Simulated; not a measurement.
# Lu4Se4Te4Ga, r2SCAN: a self-consistent calculation at fixed positions

Program: an electronic-structure code (development build), plane waves with its own PAW datasets. The cell is a known structure type with other elements put in, then strained and with its atoms displaced. It was generated, and needn't be a real material.

## Input

Lengths are in Å, energies in eV and positions fractional. Keys for the starting density, mixing and convergence are left out.

```yaml
crystal:
  lattice:
    - [0.043369, 5.540724, 5.55988]
    - [5.614366, -0.002073, 5.605322]
    - [5.661134, 5.632934, -0.04884]
  atoms:
    - { symbol: Lu, position: [0.420548, 0.399355, 0.390377] }
    - { symbol: Lu, position: [0.814041, 0.403593, 0.409214] }
    - { symbol: Lu, position: [0.3953, 0.401102, 0.799871] }
    - { symbol: Lu, position: [0.397847, 0.80204, 0.392764] }
    - { symbol: Se, position: [0.617096, 0.659669, 0.619214] }
    - { symbol: Se, position: [0.093357, 0.625736, 0.65946] }
    - { symbol: Se, position: [0.633067, 0.629241, 0.093667] }
    - { symbol: Se, position: [0.626519, 0.112537, 0.653596] }
    - { symbol: Te, position: [0.155896, 0.126836, 0.141058] }
    - { symbol: Te, position: [0.602511, 0.134734, 0.144933] }
    - { symbol: Te, position: [0.152188, 0.160038, 0.575523] }
    - { symbol: Te, position: [0.164467, 0.577782, 0.126497] }
    - { symbol: Ga, position: [0.026172, 0.010417, 0.97966] }
kpoints:
  mp_grid: { grid: [3, 3, 3], shift: [0.5, 0.0, 0.0] }
magnetization:
  spin_polarized: false
scf:
  occupations: { method: cold, width: 0.071 }
  lower_state_search: "off"
hamiltonian:
  pseudopotentials: { kind: paw }
  xc: r2scan
basis:
  ecutwfc: 500
```

## Result

- Free energy: -112671.1166 eV per cell, -8667.0090 eV per atom (its zero depends on the PAW datasets)
- Energy extrapolated to zero smearing: -112671.1160 eV per cell
- Valence electrons: 241
- k-points at the start of the run: 14
- Spin: not polarised

Electrons near each atom are the smooth valence density's integral over a sphere (radii in Å: Lu 1.40, Se 1.40, Te 1.40, Ga 1.40). The spheres may overlap, only waves up to 11 Å⁻¹ are summed, and the values aren't ionic charges.

| Atom | Electrons |
|---|---|
| Lu 1 | 23.11 |
| Lu 2 | 23.00 |
| Lu 3 | 23.18 |
| Lu 4 | 23.08 |
| Se 5 | 15.21 |
| Se 6 | 15.15 |
| Se 7 | 15.15 |
| Se 8 | 15.24 |
| Te 9 | 14.29 |
| Te 10 | 14.21 |
| Te 11 | 14.29 |
| Te 12 | 14.24 |
| Ga 13 | 11.88 |

Long-wave Fourier components of the smooth valence density, as its integral over the cell times exp(-iG·r), in electrons:

| h k l | d, Å | Re | Im |
|---|---|---|---|
| 0 0 1 | 6.543 | -35.5 | -17.0 |
| 0 1 0 | 6.470 | -39.0 | -20.6 |
| 1 1 1 | 6.467 | -37.2 | 18.8 |
| 1 0 0 | 6.401 | -42.1 | -22.9 |
| 0 1 1 | 5.615 | 23.6 | 0.62 |
| 1 1 0 | 5.606 | 21.1 | -2.80 |
| 1 0 1 | 5.587 | 23.5 | -0.07 |
| 1 1 2 | 3.993 | 18.2 | -11.8 |
| 0 1 -1 | 3.991 | 18.9 | 1.91 |
| 1 0 -1 | 3.968 | 18.8 | -8.44 |
| 1 2 1 | 3.967 | 19.6 | -3.92 |
| 1 -1 0 | 3.929 | 18.0 | 1.48 |
| 2 1 1 | 3.925 | 18.3 | 4.15 |
| 0 1 2 | 3.405 | 21.3 | -18.1 |

This state isn't known to be the ground state.
